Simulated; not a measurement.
# Zn4Tm2, PBEsol: a self-consistent calculation at fixed positions

Program: an electronic-structure code (development build), plane waves with its own PAW datasets. The cell matches entry 1539735 of the Crystallography Open Database, at 0.975 times its volume per atom.

## Input

Lengths are in Å, energies in eV and positions fractional. Keys for the starting density, mixing and convergence are left out.

```yaml
crystal:
  lattice:
    - [-2.197584, 3.444848, 3.766083]
    - [4.395168, 0.0, 0.0]
    - [2.197584, 3.444848, -3.766083]
  atoms:
    - { symbol: Zn, position: [0.205, 0.167, 0.871] }
    - { symbol: Zn, position: [0.629, 0.167, 0.295] }
    - { symbol: Zn, position: [0.795, 0.833, 0.129] }
    - { symbol: Zn, position: [0.371, 0.833, 0.705] }
    - { symbol: Tm, position: [0.81, 0.56, 0.69] }
    - { symbol: Tm, position: [0.19, 0.44, 0.31] }
kpoints:
  mp_grid: { grid: [4, 5, 4], shift: [0.0, 0.5, 0.0] }
magnetization:
  spin_polarized: false
scf:
  occupations: { method: cold, width: 0.1031 }
  lower_state_search: "off"
hamiltonian:
  pseudopotentials: { kind: paw }
  xc: pbesol
basis:
  ecutwfc: 420
```

## Result

- Free energy: -38715.8044 eV per cell, -6452.6341 eV per atom (its zero depends on the PAW datasets)
- Energy extrapolated to zero smearing: -38715.8682 eV per cell
- Valence electrons: 94
- k-points at the start of the run: 27
- Spin: not polarised

Electrons near each atom are the smooth valence density's integral over a sphere (radii in Å: Zn 1.40, Tm 1.40). The spheres may overlap, only waves up to 11 Å⁻¹ are summed, and the values aren't ionic charges.

| Atom | Electrons |
|---|---|
| Zn 1 | 11.43 |
| Zn 2 | 11.43 |
| Zn 3 | 11.43 |
| Zn 4 | 11.43 |
| Tm 5 | 20.95 |
| Tm 6 | 20.95 |

Long-wave Fourier components of the smooth valence density, as its integral over the cell times exp(-iG·r), in electrons:

| h k l | d, Å | Re | Im |
|---|---|---|---|
| 0 0 1 | 5.084 | -5.94 | 0.00 |
| 1 0 0 | 5.084 | 5.94 | 0.00 |
| 0 1 0 | 3.796 | -14.1 | 0.00 |
| 1 -1 -1 | 3.796 | -14.1 | 0.00 |
| 1 0 -1 | 3.766 | 6.74 | 0.00 |
| 1 0 1 | 3.445 | -1.64 | 0.00 |
| 0 1 -1 | 2.641 | 26.3 | 0.00 |
| 1 1 0 | 2.641 | -26.3 | 0.00 |
| 1 -1 -2 | 2.641 | 26.3 | 0.00 |
| 2 -1 -1 | 2.641 | -26.3 | 0.00 |
| 0 1 2 | 2.551 | 40.0 | 0.00 |
| 1 1 1 | 2.551 | 40.0 | 0.00 |
| 1 -1 1 | 2.551 | 40.0 | 0.00 |
| 2 -1 0 | 2.551 | 40.0 | 0.00 |

This state isn't known to be the ground state.
